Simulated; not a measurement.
# Li4Se8Ga4, r2SCAN: a self-consistent calculation at fixed positions

Program: an electronic-structure code (development build), plane waves with its own PAW datasets. The cell is strained, with displaced atoms. It was generated, and needn't be a real material.

## Input

Lengths are in Å, energies in eV and positions fractional. Keys for the starting density, mixing and convergence are left out.

```yaml
crystal:
  lattice:
    - [6.589372, 0.00693, 0.001926]
    - [0.008355, 7.950654, -0.010978]
    - [0.001842, -0.00871, 6.339065]
  atoms:
    - { symbol: Li, position: [0.399896, 0.895734, 0.096052] }
    - { symbol: Li, position: [0.596046, 0.086634, 0.598245] }
    - { symbol: Li, position: [0.104185, 0.370318, 0.652033] }
    - { symbol: Li, position: [0.905559, 0.624891, 0.101174] }
    - { symbol: Se, position: [0.950568, 0.638178, 0.546553] }
    - { symbol: Se, position: [0.112838, 0.330566, 0.008428] }
    - { symbol: Se, position: [0.613421, 0.117847, 0.026127] }
    - { symbol: Se, position: [0.376571, 0.863599, 0.513604] }
    - { symbol: Se, position: [0.075915, 0.881927, 0.001073] }
    - { symbol: Se, position: [0.934416, 0.122507, 0.465342] }
    - { symbol: Se, position: [0.435816, 0.373309, 0.486211] }
    - { symbol: Se, position: [0.582814, 0.600973, 0.977933] }
    - { symbol: Ga, position: [0.083414, 0.844386, 0.632802] }
    - { symbol: Ga, position: [0.911989, 0.12925, 0.070327] }
    - { symbol: Ga, position: [0.419251, 0.378735, 0.134426] }
    - { symbol: Ga, position: [0.58053, 0.619471, 0.618714] }
kpoints:
  mp_grid: { grid: [3, 3, 3], shift: [0.0, 0.5, 0.0] }
magnetization:
  spin_polarized: false
scf:
  occupations: { method: fermi_dirac }
  lower_state_search: "off"
hamiltonian:
  pseudopotentials: { kind: paw }
  xc: r2scan
basis:
  ecutwfc: 500
```

## Result

- Free energy: -59817.1022 eV per cell, -3738.5689 eV per atom (its zero depends on the PAW datasets)
- Energy extrapolated to zero smearing: -59817.1022 eV per cell
- Valence electrons: 192
- k-points at the start of the run: 14
- Spin: not polarised

Electrons near each atom are the smooth valence density's integral over a sphere (radii in Å: Li 1.40, Se 1.40, Ga 1.40). The spheres may overlap, only waves up to 11 Å⁻¹ are summed, and the values aren't ionic charges.

| Atom | Electrons |
|---|---|
| Li 1 | 3.06 |
| Li 2 | 2.91 |
| Li 3 | 3.09 |
| Li 4 | 2.86 |
| Se 5 | 15.59 |
| Se 6 | 15.52 |
| Se 7 | 15.53 |
| Se 8 | 15.41 |
| Se 9 | 15.32 |
| Se 10 | 15.13 |
| Se 11 | 15.30 |
| Se 12 | 15.31 |
| Ga 13 | 13.16 |
| Ga 14 | 13.04 |
| Ga 15 | 12.48 |
| Ga 16 | 12.23 |

Long-wave Fourier components of the smooth valence density, as the integral over the cell of the density times exp(-iG·r), in electrons:

| h k l | d, Å | Re | Im |
|---|---|---|---|
| 0 1 0 | 7.951 | 1.49 | -1.31 |
| 1 0 0 | 6.589 | 3.53 | -4.96 |
| 0 0 1 | 6.339 | 3.10 | 3.25 |
| 1 1 0 | 5.079 | 32.6 | 3.49 |
| 1 -1 0 | 5.068 | 25.4 | -2.42 |
| 0 1 -1 | 4.963 | 31.9 | -20.0 |
| 0 1 1 | 4.950 | -22.2 | -28.8 |
| 1 0 1 | 4.570 | 0.93 | 11.5 |
| 1 0 -1 | 4.567 | 1.54 | 2.23 |
| 0 2 0 | 3.975 | -6.28 | -1.84 |
| 1 1 -1 | 3.966 | -10.9 | 6.83 |
| 1 -1 1 | 3.963 | 19.3 | 12.5 |
| 1 1 1 | 3.961 | 9.86 | 1.31 |
| 1 -1 -1 | 3.954 | -2.80 | 16.3 |

This state isn't known to be the ground state.
